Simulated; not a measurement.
# Zr4O4Se4, PBE: a self-consistent calculation at fixed positions

Program: an electronic-structure code (development build), plane waves with its own PAW datasets. The cell is a known structure type with other elements put in, at an estimated volume. It was generated, and needn't be a real material.

## Input

Lengths are in Å, energies in eV and positions fractional. Keys for the starting density, mixing and convergence are left out.

```yaml
crystal:
  lattice:
    - [5.987367, 0.0, 0.0]
    - [0.0, 5.987367, 0.0]
    - [0.0, 0.0, 5.987367]
  atoms:
    - { symbol: Zr, position: [0.307, 0.307, 0.307] }
    - { symbol: Zr, position: [0.193, 0.693, 0.807] }
    - { symbol: Zr, position: [0.807, 0.193, 0.693] }
    - { symbol: Zr, position: [0.693, 0.807, 0.193] }
    - { symbol: O, position: [0.928, 0.928, 0.928] }
    - { symbol: O, position: [0.572, 0.072, 0.428] }
    - { symbol: O, position: [0.428, 0.572, 0.072] }
    - { symbol: O, position: [0.072, 0.428, 0.572] }
    - { symbol: Se, position: [0.572, 0.572, 0.572] }
    - { symbol: Se, position: [0.928, 0.428, 0.072] }
    - { symbol: Se, position: [0.072, 0.928, 0.428] }
    - { symbol: Se, position: [0.428, 0.072, 0.928] }
kpoints:
  mp_grid: { grid: [3, 3, 3], shift: [0.5, 0.5, 0.5] }
magnetization:
  spin_polarized: false
scf:
  occupations: { method: fermi_dirac }
  lower_state_search: "off"
hamiltonian:
  pseudopotentials: { kind: paw }
  xc: pbe
basis:
  ecutwfc: 420
```

## Result

- Free energy: -40898.0650 eV per cell, -3408.1721 eV per atom (its zero depends on the PAW datasets)
- Energy extrapolated to zero smearing: -40898.0650 eV per cell
- Valence electrons: 136
- k-points at the start of the run: 4
- Spin: not polarised

Electrons near each atom are the smooth valence density's integral over a sphere (radii in Å: Zr 1.40, O 0.95, Se 1.40). The spheres may overlap, only waves up to 11 Å⁻¹ are summed, and the values aren't ionic charges.

| Atom | Electrons |
|---|---|
| Zr 1 | 9.89 |
| Zr 2 | 9.89 |
| Zr 3 | 9.89 |
| Zr 4 | 9.89 |
| O 5 | 5.64 |
| O 6 | 5.64 |
| O 7 | 5.64 |
| O 8 | 5.64 |
| Se 9 | 15.21 |
| Se 10 | 15.21 |
| Se 11 | 15.21 |
| Se 12 | 15.21 |

Long-wave Fourier components of the smooth valence density, as its integral over the cell times exp(-iG·r), in electrons:

| h k l | d, Å | Re | Im |
|---|---|---|---|
| 0 1 1 | 4.234 | 0.00 | -1.85 |
| 0 1 -1 | 4.234 | 0.00 | -1.85 |
| 1 0 1 | 4.234 | 0.00 | -1.85 |
| 1 0 -1 | 4.234 | 0.00 | 1.85 |
| 1 1 0 | 4.234 | 0.00 | -1.85 |
| 1 -1 0 | 4.234 | 0.00 | -1.85 |
| 1 1 1 | 3.457 | -21.7 | 16.5 |
| 1 1 -1 | 3.457 | -21.7 | -16.5 |
| 1 -1 1 | 3.457 | -21.7 | -16.5 |
| 1 -1 -1 | 3.457 | -21.7 | 16.5 |
| 0 0 2 | 2.994 | 20.7 | 0.00 |
| 0 2 0 | 2.994 | 20.7 | 0.00 |
| 2 0 0 | 2.994 | 20.7 | 0.00 |
| 0 1 2 | 2.678 | 0.00 | 35.6 |

This state isn't known to be the ground state.
